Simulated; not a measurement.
# H4V2, PBE: a self-consistent calculation at fixed positions

Program: an electronic-structure code (development build), plane waves with its own PAW datasets. The cell is a known structure type with other elements put in, at an estimated volume. It was generated, and needn't be a real material.

## Input

Lengths are in Å, energies in eV and positions fractional. Keys for the starting density, mixing and convergence are left out.

```yaml
crystal:
  lattice:
    - [4.416834, 0.0, 0.0]
    - [0.0, 4.416834, 0.0]
    - [0.0, 0.0, 2.95365]
  symmetry: { detect: false, time_reversal: true }
  atoms:
    - { symbol: H, position: [0.306, 0.306, 0.0] }
    - { symbol: H, position: [0.194, 0.806, 0.5] }
    - { symbol: H, position: [0.694, 0.694, 0.0] }
    - { symbol: H, position: [0.806, 0.194, 0.5] }
    - { symbol: V, position: [0.0, 0.0, 0.0], spin: 2.0 }
    - { symbol: V, position: [0.5, 0.5, 0.5], spin: 2.0 }
kpoints:
  mp_grid: { grid: [4, 4, 6], shift: [0.5, 0.5, 0.0] }
magnetization:
  spin_polarized: true
  magnetic_field: -5.72
scf:
  occupations: { method: gaussian, width: 0.1663 }
  lower_state_search: standard
hamiltonian:
  pseudopotentials: { kind: paw }
  xc: pbe
basis:
  ecutwfc: 420
```

## Result

- Free energy: -5887.6559 eV per cell, -981.2760 eV per atom (its zero depends on the PAW datasets)
- Energy extrapolated to zero smearing: -5887.6396 eV per cell
- Valence electrons: 30
- k-points at the start of the run: 48
- Spin: collinear
- Total spin moment of the cell: about 0.0 μB

Electrons near each atom are the smooth valence density's integral over a sphere (radii in Å: H 0.66, V 1.40). The spheres may overlap, only waves up to 11 Å⁻¹ are summed, and the values aren't ionic charges. The spin moments are the program's own, from other spheres that don't overlap.

| Atom | Electrons | Spin moment, μB |
|---|---|---|
| H 1 | 0.69 | -0.01 |
| H 2 | 0.69 | 0.01 |
| H 3 | 0.69 | -0.01 |
| H 4 | 0.69 | 0.01 |
| V 5 | 11.97 | -1.58 |
| V 6 | 11.97 | 1.58 |

Long-wave Fourier components of the smooth valence density, as its integral over the cell times exp(-iG·r), in electrons:

| h k l | d, Å | Re | Im |
|---|---|---|---|
| 1 1 0 | 3.123 | 17.4 | 0.00 |
| 1 -1 0 | 3.123 | 17.4 | 0.00 |
| 0 1 1 | 2.455 | 13.3 | 0.00 |
| 0 1 -1 | 2.455 | 13.3 | 0.00 |
| 1 0 1 | 2.455 | 13.3 | 0.00 |
| 1 0 -1 | 2.455 | 13.3 | 0.00 |
| 0 2 0 | 2.208 | 11.3 | 0.00 |
| 2 0 0 | 2.208 | 11.3 | 0.00 |
| 1 1 1 | 2.146 | -1.77 | 0.00 |
| 1 1 -1 | 2.146 | -1.77 | 0.00 |
| 1 -1 1 | 2.146 | 1.77 | 0.00 |
| 1 -1 -1 | 2.146 | 1.77 | 0.00 |
| 1 2 0 | 1.975 | 1.09 | 0.00 |
| 1 -2 0 | 1.975 | -1.09 | 0.00 |

This state isn't known to be the ground state.
